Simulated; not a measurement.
# S4Ca2, PBE: a self-consistent calculation at fixed positions

Program: an electronic-structure code (development build), plane waves with its own PAW datasets. The cell is a known structure type with other elements put in, then strained and with its atoms displaced. It was generated, and needn't be a real material.

## Input

Lengths are in Å, energies in eV and positions fractional. Keys for the starting density, mixing and convergence are left out.

```yaml
crystal:
  lattice:
    - [0.008841, 4.78751, -0.007505]
    - [3.726594, -2.393425, 4.130121]
    - [3.719975, 2.40714, -4.116333]
  atoms:
    - { symbol: S, position: [0.325738, 0.303592, 0.08269] }
    - { symbol: S, position: [0.329233, 0.91602, 0.695211] }
    - { symbol: S, position: [0.713241, 0.156616, 0.312918] }
    - { symbol: S, position: [0.636889, 0.699441, 0.859166] }
    - { symbol: Ca, position: [0.859841, 0.617056, 0.358189] }
    - { symbol: Ca, position: [0.147215, 0.361746, 0.597151] }
kpoints:
  mp_grid: { grid: [4, 3, 3], shift: [0.0, 0.0, 0.5] }
magnetization:
  spin_polarized: false
scf:
  occupations: { method: fermi_dirac, width: 0.0122 }
  lower_state_search: "off"
hamiltonian:
  pseudopotentials: { kind: paw }
  xc: pbe
basis:
  ecutwfc: 420
```

## Result

- Free energy: -7244.9930 eV per cell, -1207.4988 eV per atom (its zero depends on the PAW datasets)
- Energy extrapolated to zero smearing: -7244.9922 eV per cell
- Valence electrons: 44
- k-points at the start of the run: 19
- Spin: not polarised

Electrons near each atom are the smooth valence density's integral over a sphere (radii in Å: S 1.32, Ca 1.40). The spheres may overlap, only waves up to 11 Å⁻¹ are summed, and the values aren't ionic charges.

| Atom | Electrons |
|---|---|
| S 1 | 5.10 |
| S 2 | 5.05 |
| S 3 | 5.19 |
| S 4 | 5.09 |
| Ca 5 | 8.47 |
| Ca 6 | 8.38 |

Long-wave Fourier components of the smooth valence density, as its integral over the cell times exp(-iG·r), in electrons:

| h k l | d, Å | Re | Im |
|---|---|---|---|
| 0 1 0 | 5.535 | -7.42 | -2.27 |
| 0 0 1 | 5.514 | -7.89 | -0.22 |
| 1 -1 1 | 4.145 | -0.64 | 1.31 |
| 1 0 0 | 4.134 | 1.33 | -0.28 |
| 0 1 -1 | 4.119 | 6.21 | -1.16 |
| 1 0 1 | 4.034 | 1.62 | -3.27 |
| 1 -1 0 | 4.020 | 2.25 | 0.15 |
| 0 1 1 | 3.723 | 0.64 | 3.28 |
| 1 -2 1 | 2.884 | 13.8 | 0.77 |
| 1 -1 2 | 2.883 | 11.8 | 1.92 |
| 1 1 0 | 2.881 | -11.9 | -1.45 |
| 1 0 -1 | 2.870 | -13.6 | 2.00 |
| 1 1 1 | 2.773 | 9.87 | 0.22 |
| 1 0 2 | 2.772 | -12.5 | -3.42 |

This state isn't known to be the ground state.
